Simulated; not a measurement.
# P3Ag3Ca3, PBE: a self-consistent calculation at fixed positions

Program: an electronic-structure code (development build), plane waves with its own PAW datasets. The cell is strained, with displaced atoms. It was generated, and needn't be a real material.

## Input

Lengths are in Å, energies in eV and positions fractional. Keys for the starting density, mixing and convergence are left out.

```yaml
crystal:
  lattice:
    - [7.073859, -0.025386, 0.201355]
    - [-3.558914, 5.959347, -0.04449]
    - [0.119298, 0.03844, 4.184156]
  atoms:
    - { symbol: P, position: [0.295075, 0.648433, 0.992256] }
    - { symbol: P, position: [0.657396, 0.33278, 0.027909] }
    - { symbol: Ag, position: [0.252865, 0.004962, 0.010331] }
    - { symbol: Ag, position: [0.780618, 0.760135, 0.980594] }
    - { symbol: Ag, position: [0.995695, 0.226323, 0.029422] }
    - { symbol: Ca, position: [0.597415, 0.994548, 0.533571] }
    - { symbol: Ca, position: [0.406361, 0.425832, 0.546944] }
    - { symbol: Ca, position: [0.005975, 0.564902, 0.502915] }
    - { symbol: P, position: [0.007754, 0.017918, 0.469711] }
kpoints:
  mp_grid: { grid: [3, 3, 4], shift: [0.0, 0.5, 0.5] }
magnetization:
  spin_polarized: false
scf:
  occupations: { method: fermi_dirac }
  lower_state_search: "off"
hamiltonian:
  pseudopotentials: { kind: paw }
  xc: pbe
basis:
  ecutwfc: 420
```

## Result

- Free energy: -30495.4819 eV per cell, -3388.3869 eV per atom (its zero depends on the PAW datasets)
- Energy extrapolated to zero smearing: -30495.4810 eV per cell
- Valence electrons: 102
- k-points at the start of the run: 18
- Spin: not polarised

Electrons near each atom are the smooth valence density's integral over a sphere (radii in Å: P 1.39, Ag 1.40, Ca 1.40). The spheres may overlap, only waves up to 11 Å⁻¹ are summed, and the values aren't ionic charges.

| Atom | Electrons |
|---|---|
| P 1 | 4.59 |
| P 2 | 4.51 |
| Ag 3 | 18.17 |
| Ag 4 | 18.13 |
| Ag 5 | 18.27 |
| Ca 6 | 8.52 |
| Ca 7 | 8.55 |
| Ca 8 | 8.56 |
| P 9 | 4.66 |

Long-wave Fourier components of the smooth valence density, as the integral over the cell of the density times exp(-iG·r), in electrons:

| h k l | d, Å | Re | Im |
|---|---|---|---|
| 1 -1 0 | 6.096 | 12.7 | 0.57 |
| 1 0 0 | 6.053 | 15.2 | -0.69 |
| 0 1 0 | 5.946 | 13.3 | -1.23 |
| 0 0 1 | 4.178 | 27.5 | 0.82 |
| 1 0 1 | 3.537 | 13.7 | -5.18 |
| 2 -1 0 | 3.533 | -9.90 | 16.2 |
| 1 -1 1 | 3.512 | 15.9 | -2.90 |
| 1 -2 0 | 3.469 | -12.7 | -12.9 |
| 0 1 1 | 3.450 | 12.7 | -1.87 |
| 1 1 0 | 3.445 | -12.5 | -11.7 |
| 0 1 -1 | 3.389 | 20.6 | 1.90 |
| 1 -1 -1 | 3.385 | 14.9 | -6.15 |
| 1 0 -1 | 3.348 | 17.0 | 4.73 |
| 2 -2 0 | 3.048 | -1.34 | -0.81 |

This state isn't known to be the ground state.
